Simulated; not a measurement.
# Sr4Cr2N6, a composed functional: a self-consistent calculation at fixed positions

Program: an electronic-structure code (development build), plane waves with its own PAW datasets. The cell is a slab in vacuum. It was generated, and needn't be a real material.

## Input

Lengths are in Å, energies in eV and positions fractional. Keys for the starting density, mixing and convergence are left out.

```yaml
crystal:
  lattice:
    - [5.670287, 0.0, 0.0]
    - [2.846996, -6.31069, 0.0]
    - [0.0, 0.0, 21.34812014]
  atoms:
    - { symbol: Sr, position: [0.668825, 0.894975, 0.58651744] }
    - { symbol: Sr, position: [0.923223, 0.269105, 0.55385875] }
    - { symbol: Sr, position: [0.259986, 0.726595, 0.48513049] }
    - { symbol: Sr, position: [0.946005, 0.33349, 0.39816152] }
    - { symbol: Cr, position: [0.488499, 0.211536, 0.46433409] }
    - { symbol: Cr, position: [0.712144, 0.837225, 0.42855439] }
    - { symbol: "N", position: [0.381997, 0.307617, 0.53899153] }
    - { symbol: "N", position: [0.233366, 0.848081, 0.60183848] }
    - { symbol: "N", position: [0.363988, 0.016688, 0.41820243] }
    - { symbol: "N", position: [0.848639, 0.049694, 0.46543651] }
    - { symbol: "N", position: [0.426835, 0.422925, 0.4058063] }
    - { symbol: "N", position: [0.771846, 0.637404, 0.4880154] }
kpoints:
  mp_grid: { grid: [4, 3, 1], shift: [0.5, 0.5, 0.0] }
magnetization:
  spin_polarized: false
scf:
  occupations: { method: fermi_dirac }
  lower_state_search: "off"
hamiltonian:
  pseudopotentials: { kind: paw }
  xc:
    exchange: { pbe: { weight: 1.0, kappa: 1.141, mu: 0.2666 } }
    correlation: pbesol
efield:
  axis: 3
  dipole_correction: true
  amplitude: 0.138
basis:
  ecutwfc: 420
```

## Result

- Free energy: -23476.8823 eV per cell, -1956.4069 eV per atom (its zero depends on the PAW datasets)
- Energy extrapolated to zero smearing: -23476.7127 eV per cell
- Valence electrons: 98
- k-points at the start of the run: 6
- Spin: not polarised

Electrons near each atom are the smooth valence density's integral over a sphere (radii in Å: Sr 1.40, Cr 1.40, N 1.02). The spheres may overlap, only waves up to 11 Å⁻¹ are summed, and the values aren't ionic charges.

| Atom | Electrons |
|---|---|
| Sr 1 | 8.03 |
| Sr 2 | 8.04 |
| Sr 3 | 8.15 |
| Sr 4 | 8.06 |
| Cr 5 | 14.81 |
| Cr 6 | 14.08 |
| N 7 | 4.79 |
| N 8 | 4.45 |
| N 9 | 4.79 |
| N 10 | 4.84 |
| N 11 | 4.67 |
| N 12 | 4.80 |

Long-wave Fourier components of the smooth valence density, as its integral over the cell times exp(-iG·r), in electrons:

| h k l | d, Å | Re | Im |
|---|---|---|---|
| 0 0 1 | 21.348 | -88.4 | -10.1 |
| 0 0 2 | 10.674 | 63.2 | 17.6 |
| 0 0 3 | 7.116 | -31.6 | -21.0 |
| 0 1 0 | 6.311 | 12.8 | -4.28 |
| 0 1 1 | 6.052 | -15.5 | 6.65 |
| 0 1 -1 | 6.052 | -7.28 | 1.76 |
| 0 1 2 | 5.432 | 13.0 | -6.62 |
| 0 1 -2 | 5.432 | 2.15 | -1.36 |
| 0 0 4 | 5.337 | 3.64 | 20.3 |
| 1 1 0 | 5.176 | -11.3 | 7.44 |
| 1 0 0 | 5.169 | -12.3 | 10.0 |
| 1 1 1 | 5.030 | 12.0 | -3.15 |
| 1 1 -1 | 5.030 | 7.91 | -13.2 |
| 1 0 1 | 5.024 | 15.0 | -6.27 |

This state isn't known to be the ground state.
